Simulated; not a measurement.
# Tm4Pb2Ni4, PBE +U: a self-consistent calculation at fixed positions

Program: an electronic-structure code (development build), plane waves with its own PAW datasets. The cell is a known structure type with other elements put in, then strained and with its atoms displaced. It was generated, and needn't be a real material.

## Input

Lengths are in Å, energies in eV and positions fractional. Keys for the starting density, mixing and convergence are left out.

```yaml
crystal:
  lattice:
    - [7.346885, -0.211083, -0.207697]
    - [-0.211083, 7.47813, -0.059818]
    - [-0.096809, -0.027882, 3.470221]
  atoms:
    - { symbol: Tm, position: [0.173024, 0.658607, 0.454416] }
    - { symbol: Tm, position: [0.300831, 0.169436, 0.43726] }
    - { symbol: Tm, position: [0.833023, 0.337479, 0.498419] }
    - { symbol: Tm, position: [0.681569, 0.825083, 0.55446] }
    - { symbol: Pb, position: [0.004873, 0.00159, 0.075119] }
    - { symbol: Pb, position: [0.49076, 0.484928, 0.041554] }
    - { symbol: Ni, position: [0.370093, 0.864085, 0.970744] }
    - { symbol: Ni, position: [0.105214, 0.362921, 0.978328] }
    - { symbol: Ni, position: [0.630637, 0.141454, 0.095532] }
    - { symbol: Ni, position: [0.877786, 0.607509, 0.011355] }
kpoints:
  mp_grid: { grid: [3, 3, 5], shift: [0.5, 0.5, 0.5] }
magnetization:
  spin_polarized: false
scf:
  occupations: { method: fermi_dirac }
hamiltonian:
  pseudopotentials: { kind: paw }
  xc: pbe
  hubbard: { projectors: atomic, sites: [{ species: Ni, l: d, u_eff: 5.76 }] }
basis:
  ecutwfc: 420
```

## Result

- Free energy: -98811.3107 eV per cell, -9881.1311 eV per atom (its zero depends on the PAW datasets)
- Energy extrapolated to zero smearing: -98810.5488 eV per cell
- Valence electrons: 192
- k-points at the start of the run: 23
- Spin: not polarised

Electrons near each atom are the smooth valence density's integral over a sphere (radii in Å: Tm 1.40, Pb 1.40, Ni 1.38). The spheres may overlap, only waves up to 11 Å⁻¹ are summed, and the values aren't ionic charges.

| Atom | Electrons |
|---|---|
| Tm 1 | 21.03 |
| Tm 2 | 21.06 |
| Tm 3 | 21.14 |
| Tm 4 | 20.90 |
| Pb 5 | 12.25 |
| Pb 6 | 12.18 |
| Ni 7 | 17.65 |
| Ni 8 | 17.89 |
| Ni 9 | 17.71 |
| Ni 10 | 17.83 |

Eigenvalues of the Hubbard occupation matrices (for one spin):

- Ni 7 3d: 0.92 0.93 0.94 0.95 0.96
- Ni 8 3d: 0.92 0.94 0.94 0.95 0.95
- Ni 9 3d: 0.92 0.93 0.94 0.95 0.95
- Ni 10 3d: 0.92 0.94 0.94 0.95 0.95

Long-wave Fourier components of the smooth valence density, as its integral over the cell times exp(-iG·r), in electrons:

| h k l | d, Å | Re | Im |
|---|---|---|---|
| 0 1 0 | 7.468 | -5.12 | -3.93 |
| 1 0 0 | 7.329 | 7.40 | -0.92 |
| 1 -1 0 | 5.388 | -27.2 | 1.19 |
| 1 1 0 | 5.087 | -26.4 | -6.58 |
| 0 2 0 | 3.734 | -20.9 | 0.84 |
| 2 0 0 | 3.665 | -24.0 | -1.16 |
| 0 0 1 | 3.466 | 6.48 | -16.7 |
| 1 -2 0 | 3.408 | 17.1 | 2.70 |
| 2 -1 0 | 3.368 | -8.13 | -2.38 |
| 1 2 0 | 3.252 | -8.60 | -0.55 |
| 2 1 0 | 3.217 | -3.65 | -5.99 |
| 1 0 -1 | 3.204 | 4.39 | -1.36 |
| 0 1 -1 | 3.166 | 11.4 | 2.44 |
| 0 1 1 | 3.122 | -14.3 | -4.22 |

This state isn't known to be the ground state.
